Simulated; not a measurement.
# Ca2Pd6O8, r2SCAN: a self-consistent calculation at fixed positions

Program: an electronic-structure code (development build), plane waves with its own PAW datasets. The cell is strained, with displaced atoms. It was generated, and needn't be a real material.

## Input

Lengths are in Å, energies in eV and positions fractional. Keys for the starting density, mixing and convergence are left out.

```yaml
crystal:
  lattice:
    - [5.809958, -0.043143, -0.043514]
    - [-0.043143, 5.718188, -0.095425]
    - [-0.043514, -0.095425, 5.566283]
  atoms:
    - { symbol: Ca, position: [0.001728, 0.973349, 0.023486] }
    - { symbol: Ca, position: [0.511307, 0.473804, 0.494374] }
    - { symbol: Pd, position: [0.236108, 0.007502, 0.508214] }
    - { symbol: Pd, position: [0.508046, 0.77166, 0.007563] }
    - { symbol: Pd, position: [0.75788, 0.988288, 0.515035] }
    - { symbol: Pd, position: [0.521473, 0.235039, 0.983356] }
    - { symbol: Pd, position: [0.983714, 0.528511, 0.819661] }
    - { symbol: Pd, position: [0.963452, 0.535498, 0.254936] }
    - { symbol: O, position: [0.270061, 0.258706, 0.256718] }
    - { symbol: O, position: [0.231198, 0.787794, 0.735446] }
    - { symbol: O, position: [0.739853, 0.7957, 0.257419] }
    - { symbol: O, position: [0.754421, 0.239918, 0.727433] }
    - { symbol: O, position: [0.764242, 0.793086, 0.73614] }
    - { symbol: O, position: [0.748209, 0.290452, 0.227886] }
    - { symbol: O, position: [0.214191, 0.255648, 0.747091] }
    - { symbol: O, position: [0.249189, 0.75598, 0.240884] }
kpoints:
  mp_grid: { grid: [3, 3, 3], shift: [0.5, 0.5, 0.0] }
magnetization:
  spin_polarized: false
scf:
  occupations: { method: fermi_dirac, width: 0.0485 }
  lower_state_search: "off"
hamiltonian:
  pseudopotentials: { kind: paw }
  xc: r2scan
basis:
  ecutwfc: 500
```

## Result

- Free energy: -50100.4777 eV per cell, -3131.2799 eV per atom (its zero depends on the PAW datasets)
- Energy extrapolated to zero smearing: -50100.4706 eV per cell
- Valence electrons: 176
- k-points at the start of the run: 14
- Spin: not polarised

Electrons near each atom are the smooth valence density's integral over a sphere (radii in Å: Ca 1.40, Pd 1.40, O 0.95). The spheres may overlap, only waves up to 11 Å⁻¹ are summed, and the values aren't ionic charges.

| Atom | Electrons |
|---|---|
| Ca 1 | 8.77 |
| Ca 2 | 8.62 |
| Pd 3 | 18.07 |
| Pd 4 | 17.62 |
| Pd 5 | 18.83 |
| Pd 6 | 17.69 |
| Pd 7 | 17.51 |
| Pd 8 | 17.80 |
| O 9 | 5.65 |
| O 10 | 5.76 |
| O 11 | 5.92 |
| O 12 | 5.81 |
| O 13 | 5.92 |
| O 14 | 5.81 |
| O 15 | 5.69 |
| O 16 | 5.73 |

Long-wave Fourier components of the smooth valence density, as its integral over the cell times exp(-iG·r), in electrons:

| h k l | d, Å | Re | Im |
|---|---|---|---|
| 1 0 0 | 5.809 | 3.34 | 8.66 |
| 0 1 0 | 5.715 | 7.16 | 6.16 |
| 0 0 1 | 5.563 | 4.88 | 0.19 |
| 1 -1 0 | 4.106 | -13.2 | -11.9 |
| 0 1 -1 | 4.056 | -19.9 | -2.59 |
| 1 0 -1 | 4.050 | -11.3 | 1.41 |
| 1 1 0 | 4.043 | -15.3 | 4.02 |
| 1 0 1 | 3.987 | -9.30 | 3.24 |
| 0 1 1 | 3.921 | -13.3 | 7.41 |
| 1 1 -1 | 3.326 | -3.40 | 0.13 |
| 1 -1 1 | 3.325 | -14.7 | -1.42 |
| 1 -1 -1 | 3.283 | -10.2 | -0.28 |
| 1 1 1 | 3.218 | -9.08 | 1.14 |
| 2 0 0 | 2.905 | -1.77 | -0.08 |

This state isn't known to be the ground state.
